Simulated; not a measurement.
# C2PtPb2, HSE06: a self-consistent calculation at fixed positions

Program: an electronic-structure code (development build), plane waves with its own PAW datasets. The cell is a known structure type with other elements put in, at an estimated volume. It was generated, and needn't be a real material.

## Input

Lengths are in Å, energies in eV and positions fractional. Keys for the starting density, mixing and convergence are left out.

```yaml
crystal:
  lattice:
    - [4.929223, 0.0, 0.0]
    - [-2.464611, 4.268835, 0.0]
    - [0.0, 0.0, 4.796738]
  atoms:
    - { symbol: C, position: [0.0, 0.0, 0.3794] }
    - { symbol: C, position: [0.0, 0.0, 0.6206] }
    - { symbol: Pt, position: [0.0, 0.0, 0.0] }
    - { symbol: Pb, position: [0.3333, 0.6667, 0.2758] }
    - { symbol: Pb, position: [0.6667, 0.3333, 0.7242] }
kpoints:
  mp_grid: { grid: [3, 3, 2], shift: [0, 0, 0] }
magnetization:
  spin_polarized: false
scf:
  occupations: { method: fermi_dirac }
hamiltonian:
  pseudopotentials: { kind: paw }
  xc: hse06
basis:
  ecutwfc: 420
```

## Result

The hybrid ran on the mesh above. Its free energy and density were then corrected to a 4×4×4 mesh, by adding the change that a PBE run showed between the two meshes.

- Free energy: -36843.5244 eV per cell, -7368.7049 eV per atom (its zero depends on the PAW datasets)
- Valence electrons: 54
- k-points at the start of the run: 8
- Spin: not polarised

Electrons near each atom are the smooth valence density's integral over a sphere (radii in Å: C 1.06, Pt 1.40, Pb 1.40). The spheres may overlap, only waves up to 11 Å⁻¹ are summed, and the values aren't ionic charges.

| Atom | Electrons |
|---|---|
| C 1 | 4.87 |
| C 2 | 4.87 |
| Pt 3 | 17.74 |
| Pb 4 | 11.84 |
| Pb 5 | 11.84 |

Long-wave Fourier components of the smooth valence density, as its integral over the cell times exp(-iG·r), in electrons:

| h k l | d, Å | Re | Im |
|---|---|---|---|
| 0 0 1 | 4.797 | 6.50 | 0.00 |
| 0 1 0 | 4.269 | 10.2 | 0.00 |
| 1 0 0 | 4.269 | 10.2 | 0.00 |
| 1 -1 0 | 4.269 | 10.2 | 0.00 |
| 0 1 1 | 3.189 | 22.5 | 0.00 |
| 0 1 -1 | 3.189 | -4.42 | 0.00 |
| 1 0 1 | 3.189 | -4.42 | 0.00 |
| 1 0 -1 | 3.189 | 22.5 | 0.00 |
| 1 -1 1 | 3.189 | 22.5 | 0.00 |
| 1 -1 -1 | 3.189 | -4.41 | 0.00 |
| 1 1 0 | 2.465 | 24.3 | 0.00 |
| 1 -2 0 | 2.465 | 24.3 | 0.00 |
| 2 -1 0 | 2.465 | 24.3 | 0.00 |
| 0 0 2 | 2.398 | -1.99 | 0.00 |

This state isn't known to be the ground state.
